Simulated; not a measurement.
# Ca4O12Mn4, PBE +U: a self-consistent calculation at fixed positions

Program: an electronic-structure code (development build), plane waves with its own PAW datasets. The cell is a known structure type with other elements put in, at an estimated volume. It was generated, and needn't be a real material.

## Input

Lengths are in Å, energies in eV and positions fractional. Keys for the starting density, mixing and convergence are left out.

```yaml
crystal:
  lattice:
    - [3.68205557, 3.68205557, 7.36411114]
    - [-3.68205557, 3.68205557, 0.0]
    - [3.68205557, 3.68205557, 0.0]
  atoms:
    - { symbol: Ca, position: [0.0, 0.0, 0.0] }
    - { symbol: Ca, position: [0.5, 0.5, 0.0] }
    - { symbol: O, position: [0.0, 0.0, 0.5] }
    - { symbol: O, position: [0.5, 0.5, 0.5] }
    - { symbol: O, position: [0.0, 0.5, 0.0] }
    - { symbol: O, position: [0.5, 0.0, 0.0] }
    - { symbol: O, position: [0.25, 0.25, 0.0] }
    - { symbol: O, position: [0.75, 0.75, 0.0] }
    - { symbol: O, position: [0.25, 0.75, 0.5] }
    - { symbol: O, position: [0.75, 0.25, 0.5] }
    - { symbol: O, position: [0.25, 0.25, 0.5] }
    - { symbol: O, position: [0.75, 0.75, 0.5] }
    - { symbol: O, position: [0.25, 0.75, 0.0] }
    - { symbol: O, position: [0.75, 0.25, 0.0] }
    - { symbol: Ca, position: [0.0, 0.5, 0.5] }
    - { symbol: Ca, position: [0.5, 0.0, 0.5] }
    - { symbol: Mn, position: [0.25, 0.0, 0.25], spin: 4.5 }
    - { symbol: Mn, position: [0.75, 0.5, 0.25], spin: 4.5 }
    - { symbol: Mn, position: [0.25, 0.5, 0.75], spin: -4.5 }
    - { symbol: Mn, position: [0.75, 0.0, 0.75], spin: -4.5 }
kpoints:
  mp_grid: { grid: [3, 4, 4], shift: [0.0, 0.0, 0.5] }
magnetization:
  spin_polarized: true
scf:
  occupations: { method: fermi_dirac }
hamiltonian:
  pseudopotentials: { kind: paw }
  xc: pbe
  hubbard:
    projectors: all-electron-ortho-atomic
    sites: [{ species: Mn, l: d, u: 7.22, j: 0.42 }]
basis:
  ecutwfc: 420
```

## Result

- Free energy: -29668.0296 eV per cell, -1483.4015 eV per atom (its zero depends on the PAW datasets)
- Energy extrapolated to zero smearing: -29668.0243 eV per cell
- Valence electrons: 172
- k-points at the start of the run: 18
- Spin: collinear
- Total spin moment of the cell: about 0.0 μB

Electrons near each atom are the smooth valence density's integral over a sphere (radii in Å: Ca 1.40, O 0.95, Mn 1.40). The spheres may overlap, only waves up to 11 Å⁻¹ are summed, and the values aren't ionic charges. The spin moments are the program's own, from other spheres that don't overlap.

| Atom | Electrons | Spin moment, μB |
|---|---|---|
| Ca 1 | 8.49 | 0.00 |
| Ca 2 | 8.49 | 0.00 |
| O 3 | 5.81 | 0.00 |
| O 4 | 5.81 | 0.00 |
| O 5 | 5.81 | 0.00 |
| O 6 | 5.81 | 0.00 |
| O 7 | 5.81 | 0.00 |
| O 8 | 5.81 | 0.00 |
| O 9 | 5.81 | 0.00 |
| O 10 | 5.81 | 0.00 |
| O 11 | 5.81 | 0.00 |
| O 12 | 5.81 | 0.00 |
| O 13 | 5.81 | 0.00 |
| O 14 | 5.81 | 0.00 |
| Ca 15 | 8.49 | 0.00 |
| Ca 16 | 8.49 | 0.00 |
| Mn 17 | 16.43 | 2.59 |
| Mn 18 | 16.43 | 2.59 |
| Mn 19 | 16.43 | -2.59 |
| Mn 20 | 16.43 | -2.59 |

Long-wave Fourier components of the smooth valence density, as its integral over the cell times exp(-iG·r), in electrons:

| h k l | d, Å | Re | Im |
|---|---|---|---|
| 1 1 1 | 3.682 | -38.8 | 0.00 |
| 1 -1 1 | 3.682 | -38.8 | 0.00 |
| 2 0 0 | 3.682 | -38.8 | 0.00 |
| 3 1 1 | 2.604 | 40.2 | 0.00 |
| 3 -1 1 | 2.604 | 40.2 | 0.00 |
| 0 2 0 | 2.604 | 40.2 | 0.00 |
| 1 1 -1 | 2.604 | 40.2 | 0.00 |
| 1 -1 -1 | 2.604 | 40.2 | 0.00 |
| 2 0 2 | 2.604 | 40.2 | 0.00 |
| 0 0 2 | 2.126 | 23.9 | 0.00 |
| 2 2 0 | 2.126 | 23.9 | 0.00 |
| 2 -2 0 | 2.126 | 23.9 | 0.00 |
| 4 0 2 | 2.126 | 23.9 | 0.00 |

This state isn't known to be the ground state.
